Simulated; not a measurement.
# N2Mo2I2, PBE: a self-consistent calculation at fixed positions

Program: an electronic-structure code (development build), plane waves with its own PAW datasets. The cell is a known structure type with other elements put in, then strained and with its atoms displaced. It was generated, and needn't be a real material.

## Input

Lengths are in Å, energies in eV and positions fractional. Keys for the starting density, mixing and convergence are left out.

```yaml
crystal:
  lattice:
    - [4.130357, 0.085692, 0.043254]
    - [0.076429, 3.469503, 0.047633]
    - [0.098285, 0.121352, 8.899913]
  atoms:
    - { symbol: "N", position: [0.00587, 0.00016, 0.973136] }
    - { symbol: "N", position: [0.491675, 0.517625, 0.027802] }
    - { symbol: Mo, position: [0.990832, 0.514715, 0.096327] }
    - { symbol: Mo, position: [0.497615, 0.972318, 0.906124] }
    - { symbol: I, position: [0.946384, 0.061995, 0.329143] }
    - { symbol: I, position: [0.496997, 0.490217, 0.681307] }
kpoints:
  mp_grid: { grid: [4, 5, 2], shift: [0.0, 0.5, 0.5] }
magnetization:
  spin_polarized: false
scf:
  occupations: { method: methfessel_paxton, width: 0.0377 }
  lower_state_search: "off"
hamiltonian:
  pseudopotentials: { kind: paw }
  xc: pbe
basis:
  ecutwfc: 420
```

## Result

- Free energy: -25705.0973 eV per cell, -4284.1829 eV per atom (its zero depends on the PAW datasets)
- Energy extrapolated to zero smearing: -25705.0970 eV per cell
- Valence electrons: 72
- k-points at the start of the run: 20
- Spin: not polarised

Electrons near each atom are the smooth valence density's integral over a sphere (radii in Å: N 1.02, Mo 1.40, I 1.40). The spheres may overlap, only waves up to 11 Å⁻¹ are summed, and the values aren't ionic charges.

| Atom | Electrons |
|---|---|
| N 1 | 4.97 |
| N 2 | 5.01 |
| Mo 3 | 12.94 |
| Mo 4 | 13.06 |
| I 5 | 15.20 |
| I 6 | 15.21 |

Long-wave Fourier components of the smooth valence density, as its integral over the cell times exp(-iG·r), in electrons:

| h k l | d, Å | Re | Im |
|---|---|---|---|
| 0 0 1 | 8.896 | 16.6 | 0.27 |
| 0 0 2 | 4.448 | -0.19 | 0.90 |
| 1 0 0 | 4.127 | -0.69 | 3.97 |
| 1 0 1 | 3.773 | 3.59 | -31.6 |
| 1 0 -1 | 3.715 | -4.47 | 27.8 |
| 0 1 0 | 3.466 | -0.91 | -2.25 |
| 0 1 1 | 3.259 | -3.55 | -3.66 |
| 0 1 -1 | 3.201 | 3.05 | 12.4 |
| 1 0 2 | 3.057 | -1.26 | 1.77 |
| 1 0 -2 | 2.995 | 3.59 | -5.54 |
| 0 0 3 | 2.965 | 22.2 | -1.91 |
| 0 1 2 | 2.770 | 3.70 | 32.9 |
| 1 1 0 | 2.711 | 11.0 | -1.17 |
| 0 1 -2 | 2.699 | -0.57 | -25.4 |

This state isn't known to be the ground state.
